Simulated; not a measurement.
# Ag2Sn2Dy2, PBE: a self-consistent calculation at fixed positions

Program: an electronic-structure code (development build), plane waves with its own PAW datasets. The cell matches entry 7209333 of the Crystallography Open Database, at 0.976 times its volume per atom.

## Input

Lengths are in Å, energies in eV and positions fractional. Keys for the starting density, mixing and convergence are left out.

```yaml
crystal:
  lattice:
    - [4.645693, 0.0, 0.0]
    - [-2.322846, 4.023291, 0.0]
    - [0.0, 0.0, 7.285494]
  atoms:
    - { symbol: Ag, position: [0.6667, 0.3333, 0.30797] }
    - { symbol: Ag, position: [0.3334, 0.6667, 0.80797] }
    - { symbol: Sn, position: [0.6667, 0.3333, 0.72] }
    - { symbol: Sn, position: [0.3334, 0.6667, 0.22] }
    - { symbol: Dy, position: [0.0, 0.0, 0.0] }
    - { symbol: Dy, position: [0.0, 0.0, 0.5] }
kpoints:
  mp_grid: { grid: [5, 5, 3], shift: [0.0, 0.0, 0.5] }
magnetization:
  spin_polarized: false
scf:
  occupations: { method: fermi_dirac }
  lower_state_search: "off"
hamiltonian:
  pseudopotentials: { kind: paw }
  xc: pbe
basis:
  ecutwfc: 420
```

## Result

- Free energy: -48436.2890 eV per cell, -8072.7148 eV per atom (its zero depends on the PAW datasets)
- Energy extrapolated to zero smearing: -48435.4950 eV per cell
- Valence electrons: 106
- k-points at the start of the run: 24
- Spin: not polarised

Electrons near each atom are the smooth valence density's integral over a sphere (radii in Å: Ag 1.40, Sn 1.40, Dy 1.40). The spheres may overlap, only waves up to 11 Å⁻¹ are summed, and the values aren't ionic charges.

| Atom | Electrons |
|---|---|
| Ag 1 | 18.22 |
| Ag 2 | 18.22 |
| Sn 3 | 12.43 |
| Sn 4 | 12.43 |
| Dy 5 | 17.91 |
| Dy 6 | 17.91 |

Long-wave Fourier components of the smooth valence density, as its integral over the cell times exp(-iG·r), in electrons:

| h k l | d, Å | Re | Im |
|---|---|---|---|
| 0 1 0 | 4.023 | 4.99 | 0.00 |
| 1 0 0 | 4.023 | 4.97 | 0.01 |
| 1 -1 0 | 4.023 | 4.97 | 0.01 |
| 0 0 2 | 3.643 | -10.3 | 12.0 |
| 0 1 1 | 3.522 | -6.86 | 11.7 |
| 0 1 -1 | 3.522 | 6.86 | 11.7 |
| 1 0 1 | 3.522 | 6.86 | -11.7 |
| 1 0 -1 | 3.522 | -6.86 | -11.7 |
| 1 -1 1 | 3.522 | -6.86 | 11.7 |
| 1 -1 -1 | 3.522 | 6.86 | 11.7 |
| 0 1 2 | 2.700 | 38.9 | -4.97 |
| 0 1 -2 | 2.700 | 38.9 | 4.97 |
| 1 0 2 | 2.700 | 38.9 | -4.98 |
| 1 0 -2 | 2.700 | 38.9 | 4.97 |

This state isn't known to be the ground state.
